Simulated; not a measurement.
# FePd3Se, r2SCAN: a self-consistent calculation at fixed positions

Program: an electronic-structure code (development build), plane waves with its own PAW datasets. The cell is a known structure type with other elements put in, at an estimated volume. It was generated, and needn't be a real material.

## Input

Lengths are in Å, energies in eV and positions fractional. Keys for the starting density, mixing and convergence are left out.

```yaml
crystal:
  lattice:
    - [4.201342, 0.0, 0.0]
    - [0.0, 4.201342, 0.0]
    - [0.0, 0.0, 4.201342]
  atoms:
    - { symbol: Fe, position: [0.0, 0.0, 0.0] }
    - { symbol: Pd, position: [0.0, 0.5, 0.5] }
    - { symbol: Pd, position: [0.5, 0.0, 0.5] }
    - { symbol: Pd, position: [0.5, 0.5, 0.0] }
    - { symbol: Se, position: [0.5, 0.5, 0.5] }
kpoints:
  mp_grid: { grid: [4, 4, 4], shift: [0.0, 0.0, 0.0] }
magnetization:
  spin_polarized: false
scf:
  occupations: { method: fermi_dirac }
  lower_state_search: "off"
hamiltonian:
  pseudopotentials: { kind: paw }
  xc: r2scan
basis:
  ecutwfc: 500
```

## Result

- Free energy: -30913.3470 eV per cell, -6182.6694 eV per atom (its zero depends on the PAW datasets)
- Energy extrapolated to zero smearing: -30913.2440 eV per cell
- Valence electrons: 86
- k-points at the start of the run: 10
- Spin: not polarised

Electrons near each atom are the smooth valence density's integral over a sphere (radii in Å: Fe 1.40, Pd 1.40, Se 1.40). The spheres may overlap, only waves up to 11 Å⁻¹ are summed, and the values aren't ionic charges.

| Atom | Electrons |
|---|---|
| Fe 1 | 15.10 |
| Pd 2 | 18.00 |
| Pd 3 | 18.00 |
| Pd 4 | 18.00 |
| Se 5 | 17.86 |

Long-wave Fourier components of the smooth valence density, as its integral over the cell times exp(-iG·r), in electrons:

| h k l | d, Å | Re | Im |
|---|---|---|---|
| 0 0 1 | 4.201 | -13.8 | 0.00 |
| 0 1 0 | 4.201 | -13.8 | 0.00 |
| 1 0 0 | 4.201 | -13.8 | 0.00 |
| 0 1 1 | 2.971 | 10.5 | 0.00 |
| 0 1 -1 | 2.971 | 10.5 | 0.00 |
| 1 0 1 | 2.971 | 10.5 | 0.00 |
| 1 0 -1 | 2.971 | 10.5 | 0.00 |
| 1 1 0 | 2.971 | 10.5 | 0.00 |
| 1 -1 0 | 2.971 | 10.5 | 0.00 |
| 1 1 1 | 2.426 | 29.2 | 0.00 |
| 1 1 -1 | 2.426 | 29.2 | 0.00 |
| 1 -1 1 | 2.426 | 29.2 | 0.00 |
| 1 -1 -1 | 2.426 | 29.2 | 0.00 |
| 0 0 2 | 2.101 | 40.9 | 0.00 |

This state isn't known to be the ground state.
